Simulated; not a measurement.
# Ti2O4, LDA with spin-orbit coupling: a self-consistent calculation at fixed positions

Program: an electronic-structure code (development build), plane waves with its own PAW datasets. The cell is strained, with displaced atoms. It was generated, and needn't be a real material.

## Input

Lengths are in Å, energies in eV and positions fractional. Keys for the starting density, mixing and convergence are left out.

```yaml
crystal:
  lattice:
    - [-1.94827927, 1.91508095, 4.7296267]
    - [1.81425304, -1.85247862, 4.6514715]
    - [1.94512446, 1.84932381, -4.70474376]
  atoms:
    - { symbol: Ti, position: [0.98520396, 0.99864967, 0.97024968], spin: 1, spin_axis: [0.35911, 0.34143, -0.8686] }
    - { symbol: Ti, position: [0.77421189, 0.26674134, 0.5080581], spin: 1, spin_axis: [0.35911, 0.34143, -0.8686] }
    - { symbol: O, position: [0.21588334, 0.17863045, 0.03572856] }
    - { symbol: O, position: [0.91571362, 0.4240584, 0.47269044] }
    - { symbol: O, position: [0.55005948, 0.08152801, 0.49457064] }
    - { symbol: O, position: [0.82045032, 0.85436052, 0.02366474] }
kpoints:
  mp_grid: { grid: [5, 5, 7], shift: [0.5, 0.0, 0.5] }
magnetization:
  noncollinear: true
  spin_orbit: true
scf:
  occupations: { method: methfessel_paxton, width: 0.0207 }
hamiltonian:
  pseudopotentials: { kind: paw_fr }
  xc: lda
basis:
  ecutwfc: 420
```

## Result

- Free energy: -7125.3200 eV per cell, -1187.5533 eV per atom (its zero depends on the PAW datasets)
- Energy extrapolated to zero smearing: -7125.3200 eV per cell
- Valence electrons: 48
- k-points at the start of the run: 175
- Spin: spinor wavefunctions, with every site's spin moment under 0.01 μB

Electrons near each atom are the smooth valence density's integral over a sphere (radii in Å: Ti 1.40, O 0.95). The spheres may overlap, only waves up to 11 Å⁻¹ are summed, and the values aren't ionic charges.

| Atom | Electrons |
|---|---|
| Ti 1 | 13.37 |
| Ti 2 | 13.23 |
| O 3 | 5.91 |
| O 4 | 6.02 |
| O 5 | 5.80 |
| O 6 | 5.91 |

Long-wave Fourier components of the smooth valence density, as its integral over the cell times exp(-iG·r), in electrons:

| h k l | d, Å | Re | Im |
|---|---|---|---|
| 1 1 -1 | 4.689 | 0.77 | 1.19 |
| 1 0 -1 | 3.523 | 10.8 | -11.9 |
| 1 0 0 | 3.509 | 11.9 | 12.3 |
| 0 1 -1 | 3.477 | 14.1 | 11.0 |
| 0 1 0 | 3.455 | 12.1 | -12.9 |
| 1 -1 0 | 2.661 | -0.13 | -0.25 |
| 0 0 1 | 2.658 | -0.20 | -0.78 |
| 2 1 -2 | 2.438 | 0.33 | -2.84 |
| 2 1 -1 | 2.421 | -4.01 | 2.77 |
| 1 2 -2 | 2.389 | -2.46 | -0.43 |
| 1 2 -1 | 2.370 | 0.02 | -1.17 |
| 2 0 -1 | 2.344 | 0.59 | -1.83 |
| 2 2 -2 | 2.344 | 8.01 | -3.11 |
| 1 1 -2 | 2.323 | 1.89 | -2.54 |

This state isn't known to be the ground state.
